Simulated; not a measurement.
# Sb4Cd4Br4S8, a composed functional: a self-consistent calculation at fixed positions

Program: an electronic-structure code (development build), plane waves with its own PAW datasets. The cell is strained, with displaced atoms. It was generated, and needn't be a real material.

## Input

Lengths are in Å, energies in eV and positions fractional. Keys for the starting density, mixing and convergence are left out.

```yaml
crystal:
  lattice:
    - [-0.078162, 7.839951, -0.016891]
    - [6.535589, -2.024301, 0.044185]
    - [0.128841, 0.018892, -9.538001]
  atoms:
    - { symbol: Sb, position: [0.189266, 0.614289, 0.297334] }
    - { symbol: Sb, position: [0.684404, 0.557943, 0.310548] }
    - { symbol: Sb, position: [0.334765, 0.417549, 0.707013] }
    - { symbol: Sb, position: [0.838495, 0.391892, 0.692311] }
    - { symbol: Cd, position: [0.993214, 0.996424, 0.022523] }
    - { symbol: Cd, position: [0.525796, 0.015631, 0.948558] }
    - { symbol: Cd, position: [0.021966, 0.000629, 0.501516] }
    - { symbol: Cd, position: [0.481275, 0.996294, 0.51994] }
    - { symbol: Br, position: [0.191691, 0.72863, 0.930339] }
    - { symbol: Br, position: [0.640208, 0.735185, 0.919027] }
    - { symbol: Br, position: [0.303068, 0.282169, 0.058261] }
    - { symbol: Br, position: [0.861761, 0.326857, 0.083751] }
    - { symbol: S, position: [0.166355, 0.703973, 0.545075] }
    - { symbol: S, position: [0.690995, 0.705599, 0.561407] }
    - { symbol: S, position: [0.284106, 0.248594, 0.450197] }
    - { symbol: S, position: [0.814397, 0.240637, 0.452295] }
    - { symbol: S, position: [0.462614, 0.861082, 0.291778] }
    - { symbol: S, position: [0.962636, 0.807634, 0.23321] }
    - { symbol: S, position: [0.077656, 0.174554, 0.730896] }
    - { symbol: S, position: [0.542287, 0.219911, 0.737643] }
kpoints:
  mp_grid: { grid: [3, 3, 2], shift: [0.5, 0.0, 0.0] }
magnetization:
  spin_polarized: false
scf:
  occupations: { method: gaussian, width: 0.2988 }
  lower_state_search: "off"
hamiltonian:
  pseudopotentials: { kind: paw }
  xc: { exchange: r2scan, correlation: pbesol }
basis:
  ecutwfc: 500
```

## Result

- Free energy: -77614.9845 eV per cell, -3880.7492 eV per atom (its zero depends on the PAW datasets)
- Energy extrapolated to zero smearing: -77614.9844 eV per cell
- Valence electrons: 216
- k-points at the start of the run: 10
- Spin: not polarised

Electrons near each atom are the smooth valence density's integral over a sphere (radii in Å: Sb 1.40, Cd 1.40, Br 1.40, S 1.32). The spheres may overlap, only waves up to 11 Å⁻¹ are summed, and the values aren't ionic charges.

| Atom | Electrons |
|---|---|
| Sb 1 | 13.06 |
| Sb 2 | 12.80 |
| Sb 3 | 13.13 |
| Sb 4 | 12.99 |
| Cd 5 | 18.63 |
| Cd 6 | 18.71 |
| Cd 7 | 18.86 |
| Cd 8 | 18.77 |
| Br 9 | 6.13 |
| Br 10 | 6.22 |
| Br 11 | 6.13 |
| Br 12 | 6.11 |
| S 13 | 5.41 |
| S 14 | 5.26 |
| S 15 | 5.44 |
| S 16 | 5.33 |
| S 17 | 5.51 |
| S 18 | 5.52 |
| S 19 | 5.62 |
| S 20 | 5.71 |

Long-wave Fourier components of the smooth valence density, as the integral over the cell of the density times exp(-iG·r), in electrons:

| h k l | d, Å | Re | Im |
|---|---|---|---|
| 0 0 1 | 9.539 | -19.0 | 6.82 |
| 1 0 0 | 7.466 | 1.62 | -4.62 |
| 0 1 0 | 6.515 | 29.4 | -2.99 |
| 1 0 1 | 5.896 | 1.05 | -7.83 |
| 1 -1 0 | 5.878 | -2.94 | -3.59 |
| 1 0 -1 | 5.862 | 0.69 | 17.1 |
| 0 1 1 | 5.399 | 35.5 | 4.24 |
| 0 1 -1 | 5.361 | -17.6 | -4.05 |
| 1 -1 -1 | 5.008 | 6.60 | 11.1 |
| 1 -1 1 | 5.000 | -2.47 | 2.73 |
| 0 0 2 | 4.769 | 35.1 | 1.33 |
| 1 1 0 | 4.301 | 3.00 | -2.56 |
| 1 0 2 | 4.030 | 4.43 | -18.0 |
| 1 0 -2 | 4.008 | 4.36 | 16.0 |

This state isn't known to be the ground state.
